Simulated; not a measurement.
# Ba3Bi3Br3, PBE: a self-consistent calculation at fixed positions

Program: an electronic-structure code (development build), plane waves with its own PAW datasets. The cell is a known structure type with other elements put in, at an estimated volume. It was generated, and needn't be a real material.

## Input

Lengths are in Å, energies in eV and positions fractional. Keys for the starting density, mixing and convergence are left out.

```yaml
crystal:
  lattice:
    - [4.463832, 7.73158, 0.0]
    - [-4.463832, 7.73158, 0.0]
    - [0.0, 0.0, 5.290506]
  atoms:
    - { symbol: Ba, position: [0.4195, 0.5805, 0.0] }
    - { symbol: Ba, position: [0.5805, 0.0, 0.0] }
    - { symbol: Ba, position: [0.0, 0.4195, 0.0] }
    - { symbol: Bi, position: [0.0, 0.0, 0.0] }
    - { symbol: Br, position: [0.241, 0.0, 0.5] }
    - { symbol: Br, position: [0.0, 0.759, 0.5] }
    - { symbol: Br, position: [0.759, 0.241, 0.5] }
    - { symbol: Bi, position: [0.6667, 0.6666, 0.5] }
    - { symbol: Bi, position: [0.3333, 0.3334, 0.5] }
kpoints:
  mp_grid: { grid: [3, 3, 4], shift: [0.0, 0.0, 0.0] }
magnetization:
  spin_polarized: false
scf:
  occupations: { method: fermi_dirac }
  lower_state_search: "off"
hamiltonian:
  pseudopotentials: { kind: paw }
  xc: pbe
basis:
  ecutwfc: 420
```

## Result

- Free energy: -63393.9959 eV per cell, -7043.7773 eV per atom (its zero depends on the PAW datasets)
- Energy extrapolated to zero smearing: -63393.8210 eV per cell
- Valence electrons: 96
- k-points at the start of the run: 12
- Spin: not polarised

Electrons near each atom are the smooth valence density's integral over a sphere (radii in Å: Ba 1.40, Bi 1.40, Br 1.40). The spheres may overlap, only waves up to 11 Å⁻¹ are summed, and the values aren't ionic charges.

| Atom | Electrons |
|---|---|
| Ba 1 | 7.31 |
| Ba 2 | 7.31 |
| Ba 3 | 7.31 |
| Bi 4 | 12.69 |
| Br 5 | 5.96 |
| Br 6 | 5.96 |
| Br 7 | 5.96 |
| Bi 8 | 12.82 |
| Bi 9 | 12.82 |

Long-wave Fourier components of the smooth valence density, as its integral over the cell times exp(-iG·r), in electrons:

| h k l | d, Å | Re | Im |
|---|---|---|---|
| 0 1 0 | 7.732 | 0.70 | 0.00 |
| 1 0 0 | 7.732 | 0.72 | 0.00 |
| 1 1 0 | 7.732 | 0.72 | 0.00 |
| 0 0 1 | 5.290 | -8.31 | 0.00 |
| 1 -1 0 | 4.464 | 21.7 | 1.54 |
| 1 2 0 | 4.464 | 21.7 | 1.54 |
| 2 1 0 | 4.464 | 21.7 | -1.54 |
| 0 1 1 | 4.366 | 12.3 | 0.00 |
| 0 1 -1 | 4.366 | 12.3 | 0.00 |
| 1 0 1 | 4.366 | 12.2 | 0.00 |
| 1 0 -1 | 4.366 | 12.2 | 0.00 |
| 1 1 1 | 4.366 | 12.2 | 0.00 |
| 1 1 -1 | 4.366 | 12.2 | 0.00 |
| 0 2 0 | 3.866 | 5.87 | 0.00 |

This state isn't known to be the ground state.
